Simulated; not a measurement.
# Ho2, HSE06: a self-consistent calculation at fixed positions

Program: an electronic-structure code (development build), plane waves with its own PAW datasets. The cell is a known structure type with other elements put in, at an estimated volume. It was generated, and needn't be a real material.

## Input

Lengths are in Å, energies in eV and positions fractional. Keys for the starting density, mixing and convergence are left out.

```yaml
crystal:
  lattice:
    - [3.519053, 0.0, 0.0]
    - [-1.759526, 3.04759, 0.0]
    - [0.0, 0.0, 5.554316]
  atoms:
    - { symbol: Ho, position: [0.3333, 0.6667, 0.25] }
    - { symbol: Ho, position: [0.6666, 0.3333, 0.75] }
kpoints:
  mp_grid: { grid: [4, 4, 2], shift: [0, 0, 0] }
magnetization:
  spin_polarized: false
scf:
  occupations: { method: fermi_dirac, width: 0.0633 }
hamiltonian:
  pseudopotentials: { kind: paw }
  xc: hse06
basis:
  ecutwfc: 420
```

## Result

The hybrid ran on the mesh above. Its free energy and density were then corrected to a 6×6×3 mesh, by adding the change that a PBE run showed between the two meshes.

- Free energy: -22629.1987 eV per cell, -11314.5994 eV per atom (its zero depends on the PAW datasets)
- Valence electrons: 42
- Spin: not polarised

Electrons near each atom are the smooth valence density's integral over a sphere (radii in Å: Ho 1.40). The spheres may overlap, only waves up to 11 Å⁻¹ are summed, and the values aren't ionic charges.

| Atom | Electrons |
|---|---|
| Ho 1 | 18.87 |
| Ho 2 | 18.87 |

Long-wave Fourier components of the smooth valence density, as its integral over the cell times exp(-iG·r), in electrons:

| h k l | d, Å | Re | Im |
|---|---|---|---|
| 0 0 1 | 5.554 | -0.03 | 0.00 |
| 0 1 0 | 3.048 | -13.6 | 0.00 |
| 1 0 0 | 3.048 | -13.5 | 0.00 |
| 1 -1 0 | 3.048 | -13.5 | 0.00 |
| 0 0 2 | 2.777 | -25.4 | 0.00 |
| 0 1 1 | 2.672 | 21.4 | 0.00 |
| 0 1 -1 | 2.672 | -21.4 | 0.00 |
| 1 0 1 | 2.672 | -21.3 | -0.01 |
| 1 0 -1 | 2.672 | 21.4 | 0.01 |
| 1 -1 1 | 2.672 | 21.4 | 0.01 |
| 1 -1 -1 | 2.672 | -21.3 | -0.01 |
| 0 1 2 | 2.053 | 9.74 | 0.00 |
| 0 1 -2 | 2.053 | 9.76 | 0.00 |
| 1 0 2 | 2.053 | 9.74 | 0.00 |

A later search on this cell and these settings reached a state 632 meV per atom lower, so the state above isn't the ground state.
